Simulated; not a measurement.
# LiRuF6, LDA with spin-orbit coupling: a self-consistent calculation at fixed positions

Program: an electronic-structure code (development build), plane waves with its own PAW datasets. The cell is a known structure type with other elements put in, at an estimated volume. It was generated, and needn't be a real material.

## Input

Lengths are in Å, energies in eV and positions fractional. Keys for the starting density, mixing and convergence are left out.

```yaml
crystal:
  lattice:
    - [2.481311, 4.297753, 0.0]
    - [-2.481311, 4.297753, 0.0]
    - [0.0, -2.865169, 4.467781]
  atoms:
    - { symbol: Li, position: [0.5, 0.5, 0.5] }
    - { symbol: Ru, position: [0.0, 0.0, 0.0], spin: 2, spin_axis: [0.5, 0.86603, 0.0] }
    - { symbol: F, position: [0.2352, 0.8902, 0.7615] }
    - { symbol: F, position: [0.6361, 0.2352, 0.7615] }
    - { symbol: F, position: [0.8902, 0.6361, 0.7615] }
    - { symbol: F, position: [0.7648, 0.1098, 0.2385] }
    - { symbol: F, position: [0.3639, 0.7648, 0.2385] }
    - { symbol: F, position: [0.1098, 0.3639, 0.2385] }
kpoints:
  mp_grid: { grid: [5, 5, 4], shift: [0.5, 0.5, 0.0] }
magnetization:
  noncollinear: true
  spin_orbit: true
scf:
  occupations: { method: gaussian, width: 0.0113 }
hamiltonian:
  pseudopotentials: { kind: paw_fr }
  xc: lda
basis:
  ecutwfc: 420
```

## Result

- Free energy: -10723.6617 eV per cell, -1340.4577 eV per atom (its zero depends on the PAW datasets)
- Energy extrapolated to zero smearing: -10723.6617 eV per cell
- Valence electrons: 61
- k-points at the start of the run: 51
- Spin: spinor wavefunctions
- Total spin moment of the cell: about (1.5, 2.6, 0.0) μB

Electrons near each atom are the smooth valence density's integral over a sphere (radii in Å: Li 1.40, Ru 1.40, F 0.96). The spheres may overlap, only waves up to 11 Å⁻¹ are summed, and the values aren't ionic charges. The spin moments are the program's own, under a smooth weight round each atom that overlaps its neighbours', so an atom can show some of a neighbour's spin and they needn't add up to the total.

| Atom | Electrons | Spin moment (x, y, z), μB |
|---|---|---|
| Li 1 | 3.43 | 0.02, 0.03, 0.00 |
| Ru 2 | 16.71 | 0.90, 1.56, 0.00 |
| F 3 | 6.71 | 0.15, 0.27, 0.00 |
| F 4 | 6.71 | 0.15, 0.27, 0.00 |
| F 5 | 6.71 | 0.15, 0.27, 0.00 |
| F 6 | 6.71 | 0.15, 0.27, 0.00 |
| F 7 | 6.71 | 0.15, 0.27, 0.00 |
| F 8 | 6.71 | 0.15, 0.27, 0.00 |

Long-wave Fourier components of the smooth valence density, as its integral over the cell times exp(-iG·r), in electrons:

| h k l | d, Å | Re | Im |
|---|---|---|---|
| 0 0 1 | 4.468 | 12.5 | 0.00 |
| 0 1 0 | 4.093 | 11.9 | 0.00 |
| 1 0 0 | 4.093 | 11.9 | 0.00 |
| 1 1 -1 | 4.093 | 11.9 | 0.00 |
| 0 1 -1 | 3.618 | 17.4 | 0.00 |
| 1 0 -1 | 3.618 | 17.4 | 0.00 |
| 1 1 0 | 3.618 | 17.4 | 0.00 |
| 0 1 1 | 2.643 | 6.13 | 0.00 |
| 1 0 1 | 2.643 | 6.13 | 0.00 |
| 1 1 -2 | 2.643 | 6.13 | 0.00 |
| 1 -1 0 | 2.481 | -4.04 | 0.00 |
| 1 2 -1 | 2.481 | -4.04 | 0.00 |
| 2 1 -1 | 2.481 | -4.04 | 0.00 |
| 0 1 -2 | 2.275 | 3.99 | 0.00 |

This state isn't known to be the ground state.
